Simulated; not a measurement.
# Ga8Pt3, r2SCAN: a self-consistent calculation at fixed positions

Program: an electronic-structure code (development build), plane waves with its own PAW datasets. The cell is a crystal's, with a point defect. It was generated, and needn't be a real material.

## Input

Lengths are in Å, energies in eV and positions fractional. Keys for the starting density, mixing and convergence are left out.

```yaml
crystal:
  lattice:
    - [0.002425, 5.755436, -0.043845]
    - [5.807431, 0.002425, 0.05322]
    - [2.842201, 2.930608, -6.824117]
  atoms:
    - { symbol: Ga, position: [0.401246, 0.69284, 0.210366] }
    - { symbol: Ga, position: [0.285392, 0.595396, 0.791759] }
    - { symbol: Ga, position: [0.368537, 0.091774, 0.224056] }
    - { symbol: Ga, position: [0.903514, 0.594308, 0.789317] }
    - { symbol: Ga, position: [0.582569, 0.779573, 0.4438] }
    - { symbol: Ga, position: [0.222724, 0.995365, 0.575534] }
    - { symbol: Ga, position: [0.982164, 0.770014, 0.441345] }
    - { symbol: Pt, position: [0.879313, 0.369579, 0.257625] }
    - { symbol: Pt, position: [0.631154, 0.118066, 0.74464] }
    - { symbol: Pt, position: [0.014995, 0.010723, 0.994953] }
    - { symbol: Ga, position: [0.489165, 0.4964, 0.002419] }
kpoints:
  mp_grid: { grid: [4, 4, 3], shift: [0.5, 0.0, 0.5] }
magnetization:
  spin_polarized: false
scf:
  occupations: { method: fermi_dirac }
  lower_state_search: "off"
hamiltonian:
  pseudopotentials: { kind: paw }
  xc: r2scan
basis:
  ecutwfc: 500
```

## Result

- Free energy: -67924.0374 eV per cell, -6174.9125 eV per atom (its zero depends on the PAW datasets)
- Energy extrapolated to zero smearing: -67923.9424 eV per cell
- Valence electrons: 158
- k-points at the start of the run: 24
- Spin: not polarised

Electrons near each atom are the smooth valence density's integral over a sphere (radii in Å: Ga 1.40, Pt 1.40). The spheres may overlap, only waves up to 11 Å⁻¹ are summed, and the values aren't ionic charges.

| Atom | Electrons |
|---|---|
| Ga 1 | 12.14 |
| Ga 2 | 12.28 |
| Ga 3 | 12.25 |
| Ga 4 | 12.29 |
| Ga 5 | 12.15 |
| Ga 6 | 12.07 |
| Ga 7 | 12.19 |
| Pt 8 | 16.57 |
| Pt 9 | 16.55 |
| Pt 10 | 16.54 |
| Ga 11 | 12.51 |

Long-wave Fourier components of the smooth valence density, as its integral over the cell times exp(-iG·r), in electrons:

| h k l | d, Å | Re | Im |
|---|---|---|---|
| 0 0 1 | 6.827 | 4.88 | -2.84 |
| 0 1 0 | 5.379 | 6.31 | 17.1 |
| 1 0 1 | 5.332 | -4.60 | -1.34 |
| 0 1 1 | 5.309 | -14.7 | -14.2 |
| 1 0 0 | 5.275 | -2.18 | -4.26 |
| 1 1 1 | 4.090 | -8.21 | 7.93 |
| 1 -1 0 | 4.085 | -7.83 | -8.79 |
| 0 1 -1 | 3.615 | -11.6 | -16.0 |
| 1 0 2 | 3.597 | -3.00 | 5.57 |
| 0 1 2 | 3.551 | 4.39 | 3.34 |
| 1 0 -1 | 3.544 | 1.06 | -6.61 |
| 1 -1 1 | 3.543 | 17.9 | 5.89 |
| 1 1 0 | 3.512 | 13.8 | -9.74 |
| 1 1 2 | 3.505 | 8.70 | -10.7 |

This state isn't known to be the ground state.
